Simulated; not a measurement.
# Pd8Lu8Pb4, r2SCAN: a self-consistent calculation at fixed positions

Program: an electronic-structure code (development build), plane waves with its own PAW datasets. The cell is strained, with displaced atoms. It was generated, and needn't be a real material.

## Input

Lengths are in Å, energies in eV and positions fractional. Keys for the starting density, mixing and convergence are left out.

```yaml
crystal:
  lattice:
    - [8.035419, 0.003869, 0.034424]
    - [0.019799, 7.848764, 3.589744]
    - [0.031859, -0.022686, 7.228513]
  atoms:
    - { symbol: Pd, position: [0.378492, 0.862801, 0.068538] }
    - { symbol: Pd, position: [0.384237, 0.873525, 0.544284] }
    - { symbol: Pd, position: [0.139519, 0.372436, 0.308524] }
    - { symbol: Pd, position: [0.125446, 0.378768, 0.807815] }
    - { symbol: Pd, position: [0.621384, 0.112508, 0.434342] }
    - { symbol: Pd, position: [0.620849, 0.140088, 0.945825] }
    - { symbol: Pd, position: [0.863485, 0.621887, 0.192081] }
    - { symbol: Pd, position: [0.859991, 0.644127, 0.665514] }
    - { symbol: Lu, position: [0.164675, 0.65113, 0.423977] }
    - { symbol: Lu, position: [0.14554, 0.680306, 0.903023] }
    - { symbol: Lu, position: [0.340986, 0.155177, 0.150745] }
    - { symbol: Lu, position: [0.328904, 0.158749, 0.67898] }
    - { symbol: Lu, position: [0.845879, 0.346149, 0.092304] }
    - { symbol: Lu, position: [0.839621, 0.330497, 0.579663] }
    - { symbol: Lu, position: [0.660778, 0.817618, 0.343574] }
    - { symbol: Lu, position: [0.666223, 0.824116, 0.822578] }
    - { symbol: Pb, position: [0.990939, 0.993925, 0.993437] }
    - { symbol: Pb, position: [0.987384, 0.004689, 0.487113] }
    - { symbol: Pb, position: [0.51273, 0.500827, 0.244915] }
    - { symbol: Pb, position: [0.498767, 0.510056, 0.753472] }
kpoints:
  mp_grid: { grid: [3, 3, 3], shift: [0.0, 0.5, 0.0] }
magnetization:
  spin_polarized: false
scf:
  occupations: { method: fermi_dirac, width: 0.0103 }
  lower_state_search: "off"
hamiltonian:
  pseudopotentials: { kind: paw }
  xc: r2scan
basis:
  ecutwfc: 500
```

## Result

- Free energy: -221535.1955 eV per cell, -11076.7598 eV per atom (its zero depends on the PAW datasets)
- Energy extrapolated to zero smearing: -221535.1927 eV per cell
- Valence electrons: 400
- k-points at the start of the run: 14
- Spin: not polarised

Electrons near each atom are the smooth valence density's integral over a sphere (radii in Å: Pd 1.40, Lu 1.40, Pb 1.40). The spheres may overlap, only waves up to 11 Å⁻¹ are summed, and the values aren't ionic charges.

| Atom | Electrons |
|---|---|
| Pd 1 | 17.36 |
| Pd 2 | 17.40 |
| Pd 3 | 17.34 |
| Pd 4 | 17.37 |
| Pd 5 | 17.38 |
| Pd 6 | 17.34 |
| Pd 7 | 17.42 |
| Pd 8 | 17.42 |
| Lu 9 | 22.80 |
| Lu 10 | 22.77 |
| Lu 11 | 22.84 |
| Lu 12 | 22.75 |
| Lu 13 | 22.81 |
| Lu 14 | 22.76 |
| Lu 15 | 22.89 |
| Lu 16 | 22.82 |
| Pb 17 | 12.05 |
| Pb 18 | 12.06 |
| Pb 19 | 12.06 |
| Pb 20 | 12.07 |

Long-wave Fourier components of the smooth valence density, as its integral over the cell times exp(-iG·r), in electrons:

| h k l | d, Å | Re | Im |
|---|---|---|---|
| 1 0 0 | 8.035 | -0.80 | 4.06 |
| 0 1 0 | 7.860 | -2.31 | 6.74 |
| 0 0 1 | 6.583 | -3.89 | -0.54 |
| 0 1 1 | 6.552 | -1.40 | -3.50 |
| 1 1 0 | 5.622 | -68.3 | -6.15 |
| 1 -1 0 | 5.616 | -55.7 | -1.12 |
| 1 0 1 | 5.111 | 2.31 | -1.20 |
| 1 1 1 | 5.098 | -2.76 | 0.12 |
| 1 0 -1 | 5.074 | -3.64 | -7.36 |
| 1 -1 -1 | 5.057 | -0.06 | -18.5 |
| 0 1 -1 | 4.255 | 3.73 | -8.67 |
| 0 2 1 | 4.230 | -1.23 | -7.90 |
| 2 0 0 | 4.018 | -32.6 | 0.33 |
| 0 2 0 | 3.930 | -43.4 | -4.72 |

This state isn't known to be the ground state.
